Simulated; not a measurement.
# BiP, r2SCAN: a self-consistent calculation at fixed positions

Program: an electronic-structure code (development build), plane waves with its own PAW datasets. The cell is a known structure type with other elements put in, then strained and with its atoms displaced. It was generated, and needn't be a real material.

## Input

Lengths are in Å, energies in eV and positions fractional. Keys for the starting density, mixing and convergence are left out.

```yaml
crystal:
  lattice:
    - [3.498442, 0.010602, -0.003959]
    - [0.010602, 3.656745, 0.069301]
    - [-0.003959, 0.069301, 3.745301]
  atoms:
    - { symbol: Bi, position: [0.9477, 0.00813, 0.997197] }
    - { symbol: P, position: [0.49908, 0.486846, 0.493716] }
kpoints:
  mp_grid: { grid: [5, 5, 5], shift: [0.5, 0.0, 0.0] }
magnetization:
  spin_polarized: false
scf:
  occupations: { method: fermi_dirac, width: 0.0416 }
  lower_state_search: "off"
hamiltonian:
  pseudopotentials: { kind: paw }
  xc: r2scan
basis:
  ecutwfc: 500
```

## Result

- Free energy: -13169.0828 eV per cell, -6584.5414 eV per atom (its zero depends on the PAW datasets)
- Energy extrapolated to zero smearing: -13169.0772 eV per cell
- Valence electrons: 20
- k-points at the start of the run: 63
- Spin: not polarised

Electrons near each atom are the smooth valence density's integral over a sphere (radii in Å: Bi 1.40, P 1.39). The spheres may overlap, only waves up to 11 Å⁻¹ are summed, and the values aren't ionic charges.

| Atom | Electrons |
|---|---|
| Bi 1 | 12.66 |
| P 2 | 4.19 |

Long-wave Fourier components of the smooth valence density, as its integral over the cell times exp(-iG·r), in electrons:

| h k l | d, Å | Re | Im |
|---|---|---|---|
| 0 0 1 | 3.743 | 7.00 | 0.06 |
| 0 1 0 | 3.655 | 6.89 | -0.69 |
| 1 0 0 | 3.498 | 6.22 | 2.93 |
| 0 1 1 | 2.665 | 8.11 | -0.07 |
| 0 1 -1 | 2.567 | 7.64 | -0.40 |
| 1 0 -1 | 2.559 | 7.27 | 1.94 |
| 1 0 1 | 2.553 | 7.17 | 2.24 |
| 1 1 0 | 2.535 | 7.22 | 1.84 |
| 1 -1 0 | 2.520 | 6.94 | 2.26 |
| 1 1 1 | 2.123 | 4.29 | 1.36 |
| 1 -1 -1 | 2.117 | 4.18 | 1.75 |
| 1 1 -1 | 2.076 | 4.22 | 1.18 |
| 1 -1 1 | 2.064 | 4.00 | 1.78 |
| 0 0 2 | 1.872 | 3.91 | 0.14 |

This state isn't known to be the ground state.
